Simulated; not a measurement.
# Os2LuGe2, r2SCAN: a self-consistent calculation at fixed positions

Program: an electronic-structure code (development build), plane waves with its own PAW datasets. The cell is a known structure type with other elements put in, then strained and with its atoms displaced. It was generated, and needn't be a real material.

## Input

Lengths are in Å, energies in eV and positions fractional. Keys for the starting density, mixing and convergence are left out.

```yaml
crystal:
  lattice:
    - [-0.029347, 4.144688, 0.091443]
    - [4.016177, -0.029347, -0.02954]
    - [2.027738, 1.951422, -4.749314]
  atoms:
    - { symbol: Os, position: [0.749597, 0.267766, 0.495041] }
    - { symbol: Os, position: [0.253642, 0.753069, 0.496367] }
    - { symbol: Lu, position: [0.993516, 0.006846, 0.005769] }
    - { symbol: Ge, position: [0.382412, 0.376198, 0.245798] }
    - { symbol: Ge, position: [0.617542, 0.627059, 0.754123] }
kpoints:
  mp_grid: { grid: [5, 5, 4], shift: [0.0, 0.0, 0.0] }
magnetization:
  spin_polarized: false
scf:
  occupations: { method: fermi_dirac }
  lower_state_search: "off"
hamiltonian:
  pseudopotentials: { kind: paw }
  xc: r2scan
basis:
  ecutwfc: 500
```

## Result

- Free energy: -46146.0399 eV per cell, -9229.2080 eV per atom (its zero depends on the PAW datasets)
- Energy extrapolated to zero smearing: -46145.9982 eV per cell
- Valence electrons: 85
- k-points at the start of the run: 51
- Spin: not polarised

Electrons near each atom are the smooth valence density's integral over a sphere (radii in Å: Os 1.40, Lu 1.40, Ge 1.40). The spheres may overlap, only waves up to 11 Å⁻¹ are summed, and the values aren't ionic charges.

| Atom | Electrons |
|---|---|
| Os 1 | 15.30 |
| Os 2 | 15.30 |
| Lu 3 | 22.94 |
| Ge 4 | 14.05 |
| Ge 5 | 13.96 |

Long-wave Fourier components of the smooth valence density, as its integral over the cell times exp(-iG·r), in electrons:

| h k l | d, Å | Re | Im |
|---|---|---|---|
| 0 0 1 | 4.776 | -3.84 | -1.46 |
| 1 0 0 | 3.862 | 2.94 | 0.80 |
| 1 0 1 | 3.740 | 4.59 | 0.09 |
| 0 1 1 | 3.721 | 4.32 | -1.40 |
| 0 1 0 | 3.683 | 2.88 | -0.60 |
| 1 -1 0 | 2.903 | 18.2 | 0.62 |
| 1 1 1 | 2.863 | 18.2 | 0.03 |
| 1 0 -1 | 2.580 | 27.2 | 1.19 |
| 1 -1 -1 | 2.527 | 31.5 | 2.28 |
| 0 1 2 | 2.512 | 26.2 | -1.87 |
| 1 1 0 | 2.478 | 30.4 | -1.15 |
| 0 1 -1 | 2.478 | 27.7 | -0.29 |
| 1 0 2 | 2.472 | 26.8 | -0.49 |
| 1 -1 1 | 2.437 | 28.6 | 1.88 |

This state isn't known to be the ground state.
